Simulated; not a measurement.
# Sm6Sn10, PBE: a self-consistent calculation at fixed positions

Program: an electronic-structure code (development build), plane waves with its own PAW datasets. The cell is a known structure type with other elements put in, then strained and with its atoms displaced. It was generated, and needn't be a real material.

## Input

Lengths are in Å, energies in eV and positions fractional. Keys for the starting density, mixing and convergence are left out.

```yaml
crystal:
  lattice:
    - [-6.153224, 0.084509, -0.021046]
    - [3.10169, 0.037106, 7.206409]
    - [2.949835, 9.29357, 0.110436]
  atoms:
    - { symbol: Sm, position: [0.040837, 0.039799, 0.018068] }
    - { symbol: Sm, position: [0.261358, 0.509477, 0.498668] }
    - { symbol: Sm, position: [0.567293, 0.50998, 0.173637] }
    - { symbol: Sm, position: [0.934446, 0.491667, 0.842116] }
    - { symbol: Sm, position: [0.339314, 0.990767, 0.655061] }
    - { symbol: Sm, position: [0.663879, 0.032015, 0.331183] }
    - { symbol: Sn, position: [0.443959, 0.897537, 0.011154] }
    - { symbol: Sn, position: [0.696872, 0.376818, 0.494981] }
    - { symbol: Sn, position: [0.909147, 0.333276, 0.133135] }
    - { symbol: Sn, position: [0.397521, 0.321933, 0.856732] }
    - { symbol: Sn, position: [0.802378, 0.828258, 0.637125] }
    - { symbol: Sn, position: [0.02008, 0.808395, 0.365602] }
    - { symbol: Sn, position: [0.17363, 0.691209, 0.169989] }
    - { symbol: Sn, position: [0.473868, 0.674481, 0.833159] }
    - { symbol: Sn, position: [0.907251, 0.176627, 0.671659] }
    - { symbol: Sn, position: [0.219887, 0.137475, 0.324455] }
kpoints:
  mp_grid: { grid: [4, 3, 2], shift: [0.0, 0.0, 0.0] }
magnetization:
  spin_polarized: false
scf:
  occupations: { method: fermi_dirac }
  lower_state_search: "off"
hamiltonian:
  pseudopotentials: { kind: paw }
  xc: pbe
basis:
  ecutwfc: 420
```

## Result

- Free energy: -109687.8493 eV per cell, -6855.4906 eV per atom (its zero depends on the PAW datasets)
- Energy extrapolated to zero smearing: -109685.4299 eV per cell
- Valence electrons: 236
- k-points at the start of the run: 14
- Spin: not polarised

Electrons near each atom are the smooth valence density's integral over a sphere (radii in Å: Sm 1.40, Sn 1.40). The spheres may overlap, only waves up to 11 Å⁻¹ are summed, and the values aren't ionic charges.

| Atom | Electrons |
|---|---|
| Sm 1 | 13.76 |
| Sm 2 | 13.70 |
| Sm 3 | 13.74 |
| Sm 4 | 13.77 |
| Sm 5 | 13.77 |
| Sm 6 | 13.78 |
| Sn 7 | 12.48 |
| Sn 8 | 12.45 |
| Sn 9 | 12.49 |
| Sn 10 | 12.45 |
| Sn 11 | 12.43 |
| Sn 12 | 12.59 |
| Sn 13 | 12.60 |
| Sn 14 | 12.51 |
| Sn 15 | 12.58 |
| Sn 16 | 12.63 |

Long-wave Fourier components of the smooth valence density, as its integral over the cell times exp(-iG·r), in electrons:

| h k l | d, Å | Re | Im |
|---|---|---|---|
| 0 0 1 | 9.332 | -0.29 | -4.14 |
| 0 1 0 | 7.194 | 2.54 | -3.07 |
| 0 1 1 | 5.759 | -6.41 | 0.87 |
| 0 1 -1 | 5.638 | -8.65 | 7.31 |
| 1 -1 0 | 5.452 | -4.34 | 1.65 |
| 1 0 0 | 5.451 | 4.96 | -6.88 |
| 1 -1 -1 | 5.401 | 7.37 | 0.74 |
| 1 0 -1 | 5.350 | 0.15 | -1.07 |
| 0 0 2 | 4.666 | -7.37 | -3.39 |
| 1 0 1 | 4.251 | -7.25 | -16.6 |
| 1 -1 1 | 4.226 | -13.5 | 10.9 |
| 1 -1 -2 | 4.157 | -11.8 | -7.68 |
| 1 0 -2 | 4.111 | -10.3 | 5.39 |
| 0 1 2 | 3.954 | 2.09 | -7.76 |

This state isn't known to be the ground state.
